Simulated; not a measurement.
# Cr2Mo3, a composed functional: a self-consistent calculation at fixed positions

Program: an electronic-structure code (development build), plane waves with its own PAW datasets. The cell is a known structure type with other elements put in, at an estimated volume. It was generated, and needn't be a real material.

## Input

Lengths are in Å, energies in eV and positions fractional. Keys for the starting density, mixing and convergence are left out.

```yaml
crystal:
  lattice:
    - [1.689499, 2.926297, 0.0]
    - [-1.689499, 2.926297, 0.0]
    - [0.0, -1.950862, 7.801041]
  atoms:
    - { symbol: Cr, position: [0.40046, 0.40046, 0.20138], spin: 3.0 }
    - { symbol: Cr, position: [0.59954, 0.59954, 0.79862], spin: -3.0 }
    - { symbol: Mo, position: [0.0, 0.0, 0.0], spin: 2.0 }
    - { symbol: Mo, position: [0.7903, 0.7903, 0.3709], spin: -2.0 }
    - { symbol: Mo, position: [0.2097, 0.2097, 0.6291], spin: 2.0 }
kpoints:
  mp_grid: { grid: [6, 6, 3], shift: [0, 0, 0] }
magnetization:
  spin_polarized: true
scf:
  occupations: { method: gaussian, width: 0.015 }
hamiltonian:
  pseudopotentials: { kind: paw }
  xc:
    exchange: pbe
    correlation: pbe
    exx: { coeff: 0.404, omega: 0.128 }
basis:
  ecutwfc: 420
```

## Result

- Free energy: -21622.2325 eV per cell, -4324.4465 eV per atom (its zero depends on the PAW datasets)
- Energy extrapolated to zero smearing: -21622.2324 eV per cell
- Valence electrons: 70
- k-points at the start of the run: 34
- Spin: collinear
- Total spin moment of the cell: about 0.2 μB

Electrons near each atom are the smooth valence density's integral over a sphere (radii in Å: Cr 1.40, Mo 1.40). The spheres may overlap, only waves up to 11 Å⁻¹ are summed, and the values aren't ionic charges. The spin moments are the program's own, from other spheres that don't overlap.

| Atom | Electrons | Spin moment, μB |
|---|---|---|
| Cr 1 | 14.16 | 2.88 |
| Cr 2 | 14.16 | -2.84 |
| Mo 3 | 12.78 | 0.04 |
| Mo 4 | 12.85 | -1.07 |
| Mo 5 | 12.85 | 1.13 |

Long-wave Fourier components of the smooth valence density, as its integral over the cell times exp(-iG·r), in electrons:

| h k l | d, Å | Re | Im |
|---|---|---|---|
| 0 0 1 | 7.801 | 3.06 | 0.00 |
| 0 0 2 | 3.901 | -9.27 | 0.01 |
| 1 1 -1 | 2.904 | -3.86 | 0.02 |
| 0 1 0 | 2.904 | -3.86 | -0.01 |
| 1 0 0 | 2.904 | -3.86 | -0.01 |
| 1 1 0 | 2.839 | 0.28 | 0.00 |
| 0 1 -1 | 2.839 | 0.28 | 0.00 |
| 1 0 -1 | 2.839 | 0.28 | 0.00 |
| 0 1 1 | 2.617 | -0.14 | 0.01 |
| 1 0 1 | 2.617 | -0.14 | 0.01 |
| 1 1 -2 | 2.617 | -0.13 | -0.02 |
| 0 0 3 | 2.600 | 3.09 | 0.00 |
| 0 1 -2 | 2.481 | 33.9 | 0.00 |
| 1 0 -2 | 2.481 | 33.9 | 0.00 |

This state isn't known to be the ground state.
